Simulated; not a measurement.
# Cu2Sb2, PBE: a self-consistent calculation at fixed positions

Program: an electronic-structure code (development build), plane waves with its own PAW datasets. The cell is a known structure type with other elements put in, then strained and with its atoms displaced. It was generated, and needn't be a real material.

## Input

Lengths are in Å, energies in eV and positions fractional. Keys for the starting density, mixing and convergence are left out.

```yaml
crystal:
  lattice:
    - [4.195784, -0.001115, -0.006942]
    - [-2.098858, 3.674351, -0.002764]
    - [-0.009668, -0.010027, 5.867023]
  atoms:
    - { symbol: Cu, position: [0.136114, 0.052075, 0.007753] }
    - { symbol: Cu, position: [0.854685, 0.90877, 0.463182] }
    - { symbol: Sb, position: [0.391409, 0.7063, 0.200094] }
    - { symbol: Sb, position: [0.67982, 0.283737, 0.65704] }
kpoints:
  mp_grid: { grid: [5, 5, 3], shift: [0.0, 0.5, 0.5] }
magnetization:
  spin_polarized: false
scf:
  occupations: { method: fermi_dirac }
  lower_state_search: "off"
hamiltonian:
  pseudopotentials: { kind: paw }
  xc: pbe
basis:
  ecutwfc: 420
```

## Result

- Free energy: -26217.7978 eV per cell, -6554.4494 eV per atom (its zero depends on the PAW datasets)
- Energy extrapolated to zero smearing: -26217.7741 eV per cell
- Valence electrons: 68
- k-points at the start of the run: 38
- Spin: not polarised

Electrons near each atom are the smooth valence density's integral over a sphere (radii in Å: Cu 1.40, Sb 1.40). The spheres may overlap, only waves up to 11 Å⁻¹ are summed, and the values aren't ionic charges.

| Atom | Electrons |
|---|---|
| Cu 1 | 18.41 |
| Cu 2 | 18.83 |
| Sb 3 | 13.16 |
| Sb 4 | 13.07 |

Long-wave Fourier components of the smooth valence density, as its integral over the cell times exp(-iG·r), in electrons:

| h k l | d, Å | Re | Im |
|---|---|---|---|
| 0 0 1 | 5.867 | -2.64 | -6.37 |
| 0 1 0 | 3.674 | 23.2 | 3.32 |
| 1 -1 0 | 3.644 | 16.2 | 0.51 |
| 1 0 0 | 3.643 | 7.57 | 3.39 |
| 0 1 -1 | 3.119 | -15.2 | -2.17 |
| 0 1 1 | 3.109 | 19.5 | -7.75 |
| 1 0 -1 | 3.101 | 11.0 | -29.8 |
| 1 -1 -1 | 3.097 | -11.2 | -0.30 |
| 1 -1 1 | 3.094 | 15.3 | -13.1 |
| 1 0 1 | 3.088 | -9.22 | -27.9 |
| 0 0 2 | 2.933 | 16.7 | -8.14 |
| 0 1 -2 | 2.296 | 29.0 | -6.61 |
| 1 0 -2 | 2.290 | 22.7 | -7.74 |
| 0 1 2 | 2.289 | 17.5 | 5.29 |

This state isn't known to be the ground state.
